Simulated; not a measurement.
# Si2SrPd2, PBE: a self-consistent calculation at fixed positions

Program: an electronic-structure code (development build), plane waves with its own PAW datasets. The cell matches entry 1538944 of the Crystallography Open Database, at 1.028 times its volume per atom.

## Input

Lengths are in Å, energies in eV and positions fractional. Keys for the starting density, mixing and convergence are left out.

```yaml
crystal:
  lattice:
    - [0.0, 4.350629, 0.0]
    - [4.350629, 0.0, 0.0]
    - [2.175314, 2.175314, -4.984549]
  atoms:
    - { symbol: Si, position: [0.375, 0.375, 0.25] }
    - { symbol: Si, position: [0.625, 0.625, 0.75] }
    - { symbol: Sr, position: [0.0, 0.0, 0.0] }
    - { symbol: Pd, position: [0.75, 0.25, 0.5] }
    - { symbol: Pd, position: [0.25, 0.75, 0.5] }
kpoints:
  mp_grid: { grid: [5, 5, 4], shift: [0.5, 0.5, 0.5] }
magnetization:
  spin_polarized: false
scf:
  occupations: { method: fermi_dirac }
  lower_state_search: "off"
hamiltonian:
  pseudopotentials: { kind: paw }
  xc: pbe
basis:
  ecutwfc: 420
```

## Result

- Free energy: -18765.3181 eV per cell, -3753.0636 eV per atom (its zero depends on the PAW datasets)
- Energy extrapolated to zero smearing: -18765.2718 eV per cell
- Valence electrons: 54
- k-points at the start of the run: 30
- Spin: not polarised

Electrons near each atom are the smooth valence density's integral over a sphere (radii in Å: Si 1.40, Sr 1.40, Pd 1.40). The spheres may overlap, only waves up to 11 Å⁻¹ are summed, and the values aren't ionic charges.

| Atom | Electrons |
|---|---|
| Si 1 | 3.46 |
| Si 2 | 3.46 |
| Sr 3 | 8.09 |
| Pd 4 | 17.42 |
| Pd 5 | 17.42 |

Long-wave Fourier components of the smooth valence density, as its integral over the cell times exp(-iG·r), in electrons:

| h k l | d, Å | Re | Im |
|---|---|---|---|
| 0 0 1 | 4.984 | -23.2 | 0.00 |
| 0 1 0 | 3.987 | 3.39 | 0.00 |
| 1 0 0 | 3.987 | 3.39 | 0.00 |
| 0 1 1 | 3.987 | 3.40 | 0.00 |
| 1 0 1 | 3.987 | 3.40 | 0.00 |
| 1 1 1 | 3.076 | -16.7 | 0.00 |
| 1 -1 0 | 3.076 | -16.7 | 0.00 |
| 0 1 2 | 2.641 | 4.81 | 0.00 |
| 0 1 -1 | 2.641 | 4.81 | 0.00 |
| 1 0 2 | 2.641 | 4.81 | 0.00 |
| 1 0 -1 | 2.641 | 4.81 | 0.00 |
| 1 1 0 | 2.618 | 24.5 | 0.00 |
| 1 1 2 | 2.618 | 24.5 | 0.00 |
| 1 -1 1 | 2.618 | 24.5 | 0.00 |

This state isn't known to be the ground state.
